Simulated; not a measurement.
# O2Cs2V2, revPBE0: a self-consistent calculation at fixed positions

Program: an electronic-structure code (development build), plane waves with its own PAW datasets. The cell is a known structure type with other elements put in, at an estimated volume. It was generated, and needn't be a real material.

## Input

Lengths are in Å, energies in eV and positions fractional. Keys for the starting density, mixing and convergence are left out.

```yaml
crystal:
  lattice:
    - [-5.1462212, 0.0, 0.0]
    - [0.0, 0.0, 5.96884679]
    - [0.0, 5.17961193, 2.9844239]
  atoms:
    - { symbol: O, position: [0.75, 0.1337, 0.7342] }
    - { symbol: O, position: [0.25, 0.8679, 0.2658] }
    - { symbol: Cs, position: [0.75, 0.6725, 0.655] }
    - { symbol: Cs, position: [0.25, 0.3275, 0.345] }
    - { symbol: V, position: [0.0, 0.0062, 0.0], spin: 1.4 }
    - { symbol: V, position: [0.5, 0.0062, 0.0], spin: 1.4 }
  symmetry: { detect: false, time_reversal: true }
kpoints:
  mp_grid: { grid: [2, 2, 2], shift: [0, 0, 0] }
magnetization:
  spin_polarized: true
scf:
  occupations: { method: fermi_dirac, width: 0.027 }
hamiltonian:
  pseudopotentials: { kind: paw }
  xc: revpbe0
basis:
  ecutwfc: 420
```

## Result

The hybrid ran on the mesh above. Its free energy and density were then corrected to a 4×4×4 mesh, by adding the change that a revPBE run showed between the two meshes.

- Free energy: -18325.0068 eV per cell, -3054.1678 eV per atom (its zero depends on the PAW datasets)
- Valence electrons: 56
- k-points at the start of the run: 8
- Spin: collinear
- Total spin moment of the cell: about 1.0 μB

Electrons near each atom are the smooth valence density's integral over a sphere (radii in Å: O 0.95, Cs 1.40, V 1.40). The spheres may overlap, only waves up to 11 Å⁻¹ are summed, and the values aren't ionic charges. The spin moments are the program's own, from other spheres that don't overlap.

| Atom | Electrons | Spin moment, μB |
|---|---|---|
| O 1 | 5.76 | 0.04 |
| O 2 | 5.76 | 0.04 |
| Cs 3 | 6.72 | 0.01 |
| Cs 4 | 6.72 | 0.01 |
| V 5 | 12.68 | 1.77 |
| V 6 | 12.57 | -1.32 |

Long-wave Fourier components of the smooth valence density, as its integral over the cell times exp(-iG·r), in electrons:

| h k l | d, Å | Re | Im |
|---|---|---|---|
| 0 0 1 | 5.180 | 14.0 | 0.00 |
| 0 1 1 | 5.172 | 23.8 | -0.90 |
| 0 1 0 | 5.172 | 23.8 | -0.90 |
| 1 0 0 | 5.146 | 0.10 | 0.00 |
| 1 0 1 | 3.651 | -16.7 | 0.00 |
| 1 0 -1 | 3.651 | 16.9 | 0.00 |
| 1 1 1 | 3.648 | 0.03 | 0.02 |
| 1 -1 -1 | 3.648 | 0.17 | 0.03 |
| 1 1 0 | 3.648 | 0.17 | -0.03 |
| 1 -1 0 | 3.648 | 0.03 | -0.02 |
| 0 1 2 | 2.989 | 15.2 | -0.62 |
| 0 1 -1 | 2.989 | 15.2 | -0.62 |
| 0 2 1 | 2.984 | 31.6 | -1.38 |
| 0 0 2 | 2.590 | 5.46 | 0.00 |

This state isn't known to be the ground state. A hybrid can settle in a wrong state on a partly filled d or f shell, so these values are doubtful.
